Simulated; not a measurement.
# KCd, PBE: a self-consistent calculation at fixed positions

Program: an electronic-structure code (development build), plane waves with its own PAW datasets. The system is an isolated atom, molecule or cluster in a periodic box.

## Input

Lengths are in Å, energies in eV and positions fractional. Keys for the starting density, mixing and convergence are left out.

```yaml
crystal:
  lattice:
    - [11.312815, 0.0, 0.0]
    - [0.0, 8.506011, 0.0]
    - [0.0, 0.0, 10.739043]
  atoms:
    - { symbol: K, position: [0.818639, 0.131723, 0.035512] }
    - { symbol: Cd, position: [0.554007, 0.948109, 0.914237] }
kpoints:
  mp_grid: { grid: [1, 1, 1], shift: [0.0, 0.0, 0.0] }
magnetization:
  spin_polarized: false
scf:
  occupations: { method: fermi_dirac }
  lower_state_search: "off"
hamiltonian:
  pseudopotentials: { kind: paw }
  xc: pbe
basis:
  ecutwfc: 420
```

## Result

- Free energy: -9790.8052 eV per cell, -4895.4026 eV per atom (its zero depends on the PAW datasets)
- Energy extrapolated to zero smearing: -9790.7356 eV per cell
- Valence electrons: 29
- k-points at the start of the run: 1
- Spin: not polarised

Electrons near each atom are the smooth valence density's integral over a sphere (radii in Å: K 1.40, Cd 1.40). The spheres may overlap, only waves up to 11 Å⁻¹ are summed, and the values aren't ionic charges.

| Atom | Electrons |
|---|---|
| K 1 | 7.79 |
| Cd 2 | 18.61 |

Long-wave Fourier components of the smooth valence density, as its integral over the cell times exp(-iG·r), in electrons:

| h k l | d, Å | Re | Im |
|---|---|---|---|
| 1 0 0 | 11.313 | -14.7 | 14.1 |
| 0 0 1 | 10.739 | 24.7 | 8.05 |
| 0 1 0 | 8.506 | 23.3 | 0.20 |
| 1 0 1 | 7.789 | -13.5 | 2.56 |
| 1 0 -1 | 7.789 | -10.3 | 22.1 |
| 1 1 0 | 6.799 | -11.1 | 2.62 |
| 1 -1 0 | 6.799 | -17.4 | 18.3 |
| 0 1 1 | 6.668 | 15.6 | 7.36 |
| 0 1 -1 | 6.668 | 24.1 | -8.15 |
| 1 1 1 | 5.744 | -8.14 | -8.16 |
| 1 1 -1 | 5.744 | -8.88 | 13.0 |
| 1 -1 1 | 5.744 | -18.8 | 9.35 |
| 1 -1 -1 | 5.744 | -10.6 | 22.4 |
| 2 0 0 | 5.656 | 8.99 | -5.57 |

This state isn't known to be the ground state.
